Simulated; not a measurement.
# Sr2MoO8, r2SCAN: a self-consistent calculation at fixed positions

Program: an electronic-structure code (development build), plane waves with its own PAW datasets. The cell is a crystal's, with a point defect. It was generated, and needn't be a real material.

## Input

Lengths are in Å, energies in eV and positions fractional. Keys for the starting density, mixing and convergence are left out.

```yaml
crystal:
  lattice:
    - [-0.002709, 5.360521, 0.054256]
    - [5.39723, -0.002709, -0.004422]
    - [2.70219, 2.618438, -5.985711]
  atoms:
    - { symbol: Sr, position: [0.891866, 0.632631, 0.746055] }
    - { symbol: Sr, position: [0.118695, 0.363607, 0.248849] }
    - { symbol: Mo, position: [0.389766, 0.125329, 0.751747] }
    - { symbol: O, position: [0.165879, 0.276748, 0.906298] }
    - { symbol: O, position: [0.766348, 0.917165, 0.419376] }
    - { symbol: O, position: [0.419921, 0.802073, 0.921614] }
    - { symbol: O, position: [0.305637, 0.656048, 0.41789] }
    - { symbol: O, position: [0.84654, 0.70949, 0.104013] }
    - { symbol: O, position: [0.208022, 0.072673, 0.596097] }
    - { symbol: O, position: [0.586719, 0.199159, 0.091741] }
    - { symbol: O, position: [0.692727, 0.33867, 0.57866] }
kpoints:
  mp_grid: { grid: [4, 4, 3], shift: [0.5, 0.5, 0.0] }
magnetization:
  spin_polarized: false
scf:
  occupations: { method: fermi_dirac }
  lower_state_search: "off"
hamiltonian:
  pseudopotentials: { kind: paw }
  xc: r2scan
total_charge: -1
basis:
  ecutwfc: 500
```

## Result

- Free energy: -16612.9050 eV per cell, -1510.2641 eV per atom (its zero depends on the PAW datasets)
- Energy extrapolated to zero smearing: -16612.6071 eV per cell
- Valence electrons: 83
- k-points at the start of the run: 24
- Spin: not polarised

Electrons near each atom are the smooth valence density's integral over a sphere (radii in Å: Sr 1.40, Mo 1.40, O 0.95). The spheres may overlap, only waves up to 11 Å⁻¹ are summed, and the values aren't ionic charges.

| Atom | Electrons |
|---|---|
| Sr 1 | 8.07 |
| Sr 2 | 8.06 |
| Mo 3 | 14.66 |
| O 4 | 5.80 |
| O 5 | 5.31 |
| O 6 | 5.78 |
| O 7 | 5.31 |
| O 8 | 5.31 |
| O 9 | 5.75 |
| O 10 | 5.31 |
| O 11 | 5.82 |

Long-wave Fourier components of the smooth valence density, as its integral over the cell times exp(-iG·r), in electrons:

| h k l | d, Å | Re | Im |
|---|---|---|---|
| 0 0 1 | 6.010 | -0.59 | 11.0 |
| 1 0 0 | 4.932 | -2.91 | -7.04 |
| 0 1 1 | 4.927 | 3.35 | 7.62 |
| 0 1 0 | 4.921 | 3.07 | -7.50 |
| 1 0 1 | 4.859 | 4.53 | -8.23 |
| 1 -1 0 | 3.805 | -1.12 | -9.12 |
| 1 1 1 | 3.801 | -1.21 | -9.06 |
| 1 0 -1 | 3.240 | -7.63 | 4.73 |
| 1 -1 -1 | 3.237 | -19.2 | 0.11 |
| 1 1 0 | 3.232 | -18.5 | 0.47 |
| 0 1 2 | 3.220 | -6.52 | 6.11 |
| 0 1 -1 | 3.215 | -6.43 | -6.69 |
| 1 1 2 | 3.194 | 20.8 | -2.05 |
| 1 -1 1 | 3.192 | 17.7 | -0.43 |

This state isn't known to be the ground state.
